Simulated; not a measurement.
# Ni2F4, r2SCAN: a self-consistent calculation at fixed positions

Program: an electronic-structure code (development build), plane waves with its own PAW datasets. The cell matches entry 9007538 of the Crystallography Open Database, at 1.034 times its volume per atom.

## Input

Lengths are in Å, energies in eV and positions fractional. Keys for the starting density, mixing and convergence are left out.

```yaml
crystal:
  lattice:
    - [4.70190368, 0.0, 0.0]
    - [0.0, 4.70190368, 0.0]
    - [0.0, 0.0, 3.11835575]
  atoms:
    - { symbol: Ni, position: [0.0, 0.0, 0.0] }
    - { symbol: Ni, position: [0.5, 0.5, 0.5] }
    - { symbol: F, position: [0.3012, 0.3012, 0.0] }
    - { symbol: F, position: [0.1988, 0.8012, 0.5] }
    - { symbol: F, position: [0.6988, 0.6988, 0.0] }
    - { symbol: F, position: [0.8012, 0.1988, 0.5] }
kpoints:
  mp_grid: { grid: [4, 4, 6], shift: [0.0, 0.0, 0.5] }
magnetization:
  spin_polarized: false
scf:
  occupations: { method: fermi_dirac }
  lower_state_search: "off"
hamiltonian:
  pseudopotentials: { kind: paw }
  xc: r2scan
basis:
  ecutwfc: 500
```

## Result

- Free energy: -14928.1805 eV per cell, -2488.0301 eV per atom (its zero depends on the PAW datasets)
- Energy extrapolated to zero smearing: -14928.0717 eV per cell
- Valence electrons: 64
- k-points at the start of the run: 18
- Spin: not polarised

Electrons near each atom are the smooth valence density's integral over a sphere (radii in Å: Ni 1.38, F 0.96). The spheres may overlap, only waves up to 11 Å⁻¹ are summed, and the values aren't ionic charges.

| Atom | Electrons |
|---|---|
| Ni 1 | 17.55 |
| Ni 2 | 17.55 |
| F 3 | 6.72 |
| F 4 | 6.72 |
| F 5 | 6.72 |
| F 6 | 6.72 |

Long-wave Fourier components of the smooth valence density, as its integral over the cell times exp(-iG·r), in electrons:

| h k l | d, Å | Re | Im |
|---|---|---|---|
| 1 1 0 | 3.325 | 30.3 | 0.00 |
| 1 -1 0 | 3.325 | 30.3 | 0.00 |
| 0 1 1 | 2.599 | 18.8 | 0.00 |
| 0 1 -1 | 2.599 | 18.8 | 0.00 |
| 1 0 1 | 2.599 | 18.8 | 0.00 |
| 1 0 -1 | 2.599 | 18.8 | 0.00 |
| 0 2 0 | 2.351 | 8.86 | 0.00 |
| 2 0 0 | 2.351 | 8.86 | 0.00 |
| 1 1 1 | 2.275 | -16.3 | 0.00 |
| 1 1 -1 | 2.275 | -16.3 | 0.00 |
| 1 -1 1 | 2.275 | 16.3 | 0.00 |
| 1 -1 -1 | 2.275 | 16.3 | 0.00 |
| 1 2 0 | 2.103 | 9.58 | 0.00 |
| 1 -2 0 | 2.103 | -9.58 | 0.00 |

This state isn't known to be the ground state.
